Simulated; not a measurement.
# Ba2I2F2, a composed functional: a self-consistent calculation at fixed positions

Program: an electronic-structure code (development build), plane waves with its own PAW datasets. The cell is a known structure type with other elements put in, at an estimated volume, with no exact symmetry. It was generated, and needn't be a real material.

## Input

Lengths are in Å, energies in eV and positions fractional. Keys for the starting density, mixing and convergence are left out.

```yaml
crystal:
  lattice:
    - [4.55705614, 0.04016707, -0.03783328]
    - [0.04016707, 4.56103864, -0.02478828]
    - [-0.06472435, -0.04240766, 8.011646]
  atoms:
    - { symbol: Ba, position: [0.228622, 0.263904, 0.173932] }
    - { symbol: Ba, position: [0.713708, 0.715262, 0.832227] }
    - { symbol: I, position: [0.265705, 0.257028, 0.663412] }
    - { symbol: I, position: [0.7774, 0.788675, 0.344073] }
    - { symbol: F, position: [0.728436, 0.247078, 9.0e-05] }
    - { symbol: F, position: [0.253764, 0.779756, 0.016123] }
kpoints:
  mp_grid: { grid: [4, 4, 3], shift: [0.5, 0.0, 0.0] }
magnetization:
  spin_polarized: false
scf:
  occupations: { method: fermi_dirac, width: 0.1029 }
  lower_state_search: "off"
hamiltonian:
  pseudopotentials: { kind: paw }
  xc: { exchange: { rpw86: 0.11, pbe: 0.89 }, correlation: pbe }
basis:
  ecutwfc: 420
```

## Result

- Free energy: -28578.4642 eV per cell, -4763.0774 eV per atom (its zero depends on the PAW datasets)
- Energy extrapolated to zero smearing: -28578.4642 eV per cell
- Valence electrons: 68
- k-points at the start of the run: 24
- Spin: not polarised

Electrons near each atom are the smooth valence density's integral over a sphere (radii in Å: Ba 1.40, I 1.40, F 0.96). The spheres may overlap, only waves up to 11 Å⁻¹ are summed, and the values aren't ionic charges.

| Atom | Electrons |
|---|---|
| Ba 1 | 7.37 |
| Ba 2 | 7.37 |
| I 3 | 15.19 |
| I 4 | 15.18 |
| F 5 | 6.71 |
| F 6 | 6.71 |

Long-wave Fourier components of the smooth valence density, as the integral over the cell of the density times exp(-iG·r), in electrons:

| h k l | d, Å | Re | Im |
|---|---|---|---|
| 0 0 1 | 8.011 | 4.65 | -0.47 |
| 0 1 0 | 4.560 | 2.14 | -0.60 |
| 1 0 0 | 4.556 | -0.60 | -0.29 |
| 0 0 2 | 4.005 | -3.97 | -0.54 |
| 1 0 -1 | 3.988 | -13.1 | 4.15 |
| 0 1 -1 | 3.981 | -13.2 | 3.35 |
| 0 1 1 | 3.945 | 11.5 | -3.96 |
| 1 0 1 | 3.933 | 9.45 | -4.74 |
| 1 1 0 | 3.252 | -16.8 | 3.73 |
| 1 -1 0 | 3.195 | 17.6 | -0.55 |
| 1 1 -1 | 3.033 | 15.0 | -3.10 |
| 1 0 -2 | 3.033 | 24.3 | -0.26 |
| 0 1 -2 | 3.025 | 23.9 | -1.03 |
| 0 1 2 | 2.994 | -21.7 | 3.09 |

This state isn't known to be the ground state.
